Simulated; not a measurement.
# Pr4Cu2Zn10, PBE: a self-consistent calculation at fixed positions

Program: an electronic-structure code (development build), plane waves with its own PAW datasets. The cell is a known structure type with other elements put in, then strained and with its atoms displaced. It was generated, and needn't be a real material.

## Input

Lengths are in Å, energies in eV and positions fractional. Keys for the starting density, mixing and convergence are left out.

```yaml
crystal:
  lattice:
    - [4.196325, -0.016189, 0.01758]
    - [2.128324, -7.966068, 0.079962]
    - [-0.035934, 0.078087, -8.594502]
  atoms:
    - { symbol: Pr, position: [0.806318, 0.401958, 0.737239] }
    - { symbol: Pr, position: [0.221625, 0.605274, 0.25819] }
    - { symbol: Pr, position: [0.997956, 0.012049, 0.998633] }
    - { symbol: Pr, position: [0.982821, 0.029352, 0.495849] }
    - { symbol: Cu, position: [0.463847, 0.113205, 0.743775] }
    - { symbol: Cu, position: [0.556769, 0.885251, 0.242238] }
    - { symbol: Zn, position: [0.156426, 0.644855, 0.887021] }
    - { symbol: Zn, position: [0.868414, 0.367795, 0.357536] }
    - { symbol: Zn, position: [0.790509, 0.353595, 0.110019] }
    - { symbol: Zn, position: [0.142242, 0.636455, 0.614384] }
    - { symbol: Zn, position: [0.3794, 0.314709, 0.962105] }
    - { symbol: Zn, position: [0.68119, 0.687529, 0.49605] }
    - { symbol: Zn, position: [0.666545, 0.687456, 0.984251] }
    - { symbol: Zn, position: [0.38052, 0.31148, 0.523876] }
    - { symbol: Zn, position: [0.652032, 0.772297, 0.757027] }
    - { symbol: Zn, position: [0.415288, 0.221395, 0.247027] }
kpoints:
  mp_grid: { grid: [5, 3, 2], shift: [0.0, 0.0, 0.5] }
magnetization:
  spin_polarized: false
scf:
  occupations: { method: fermi_dirac }
  lower_state_search: "off"
hamiltonian:
  pseudopotentials: { kind: paw }
  xc: pbe
basis:
  ecutwfc: 420
```

## Result

- Free energy: -74177.3520 eV per cell, -4636.0845 eV per atom (its zero depends on the PAW datasets)
- Energy extrapolated to zero smearing: -74176.4892 eV per cell
- Valence electrons: 210
- k-points at the start of the run: 15
- Spin: not polarised

Electrons near each atom are the smooth valence density's integral over a sphere (radii in Å: Pr 1.40, Cu 1.40, Zn 1.40). The spheres may overlap, only waves up to 11 Å⁻¹ are summed, and the values aren't ionic charges.

| Atom | Electrons |
|---|---|
| Pr 1 | 10.58 |
| Pr 2 | 10.50 |
| Pr 3 | 10.39 |
| Pr 4 | 10.40 |
| Cu 5 | 18.57 |
| Cu 6 | 18.45 |
| Zn 7 | 11.81 |
| Zn 8 | 11.77 |
| Zn 9 | 11.81 |
| Zn 10 | 11.80 |
| Zn 11 | 11.63 |
| Zn 12 | 11.73 |
| Zn 13 | 11.89 |
| Zn 14 | 11.61 |
| Zn 15 | 11.81 |
| Zn 16 | 11.55 |

Long-wave Fourier components of the smooth valence density, as its integral over the cell times exp(-iG·r), in electrons:

| h k l | d, Å | Re | Im |
|---|---|---|---|
| 0 0 1 | 8.593 | 0.85 | 3.80 |
| 0 1 0 | 7.957 | -11.0 | -2.16 |
| 0 1 -1 | 5.891 | 6.80 | 3.22 |
| 0 1 1 | 5.787 | -4.51 | -0.38 |
| 0 0 2 | 4.297 | -12.2 | 1.71 |
| 1 1 0 | 4.065 | -30.9 | 7.76 |
| 1 0 0 | 4.050 | -27.9 | 10.5 |
| 0 2 0 | 3.978 | -28.9 | -4.76 |
| 0 1 -2 | 3.809 | -12.1 | 4.00 |
| 0 1 2 | 3.752 | -19.6 | -1.88 |
| 1 1 -1 | 3.693 | 19.9 | 5.01 |
| 1 0 -1 | 3.668 | -9.80 | 0.73 |
| 1 0 1 | 3.659 | 1.98 | 2.63 |
| 1 1 1 | 3.657 | -10.2 | -6.91 |

This state isn't known to be the ground state.
